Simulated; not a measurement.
# RuF2, a composed functional: a self-consistent calculation at fixed positions

Program: an electronic-structure code (development build), plane waves with its own PAW datasets. The cell is a known structure type with other elements put in, at an estimated volume. It was generated, and needn't be a real material.

## Input

Lengths are in Å, energies in eV and positions fractional. Keys for the starting density, mixing and convergence are left out.

```yaml
crystal:
  lattice:
    - [0.0, 2.54657884, 2.54657884]
    - [2.54657884, 0.0, 2.54657884]
    - [2.54657884, 2.54657884, 0.0]
  atoms:
    - { symbol: Ru, position: [0.0, 0.0, 0.0] }
    - { symbol: F, position: [0.25, 0.25, 0.25] }
    - { symbol: F, position: [0.75, 0.75, 0.75] }
kpoints:
  mp_grid: { grid: [6, 6, 6], shift: [0.0, 0.0, 0.0] }
magnetization:
  spin_polarized: false
scf:
  occupations: { method: cold, width: 0.0909 }
  lower_state_search: "off"
hamiltonian:
  pseudopotentials: { kind: paw }
  xc: { exchange: { rpw86: 0.56, slater: 0.44 }, correlation: lyp }
basis:
  ecutwfc: 420
```

## Result

- Free energy: -7427.5691 eV per cell, -2475.8564 eV per atom (its zero depends on the PAW datasets)
- Energy extrapolated to zero smearing: -7427.5701 eV per cell
- Valence electrons: 30
- k-points at the start of the run: 16
- Spin: not polarised

Electrons near each atom are the smooth valence density's integral over a sphere (radii in Å: Ru 1.40, F 0.96). The spheres may overlap, only waves up to 11 Å⁻¹ are summed, and the values aren't ionic charges.

| Atom | Electrons |
|---|---|
| Ru 1 | 14.90 |
| F 2 | 6.70 |
| F 3 | 6.70 |

Long-wave Fourier components of the smooth valence density, as its integral over the cell times exp(-iG·r), in electrons:

| h k l | d, Å | Re | Im |
|---|---|---|---|
| 0 0 1 | 2.941 | 9.44 | 0.00 |
| 0 1 0 | 2.941 | 9.44 | 0.00 |
| 1 0 0 | 2.941 | 9.44 | 0.00 |
| 1 1 1 | 2.941 | 9.44 | 0.00 |
| 0 1 1 | 2.547 | -1.55 | 0.00 |
| 1 0 1 | 2.547 | -1.55 | 0.00 |
| 1 1 0 | 2.547 | -1.55 | 0.00 |
| 0 1 -1 | 1.801 | 11.8 | 0.00 |
| 1 0 -1 | 1.801 | 11.8 | 0.00 |
| 1 1 2 | 1.801 | 11.8 | 0.00 |
| 1 -1 0 | 1.801 | 11.8 | 0.00 |
| 1 2 1 | 1.801 | 11.8 | 0.00 |
| 2 1 1 | 1.801 | 11.8 | 0.00 |
| 0 1 2 | 1.536 | 3.39 | 0.00 |

This state isn't known to be the ground state.
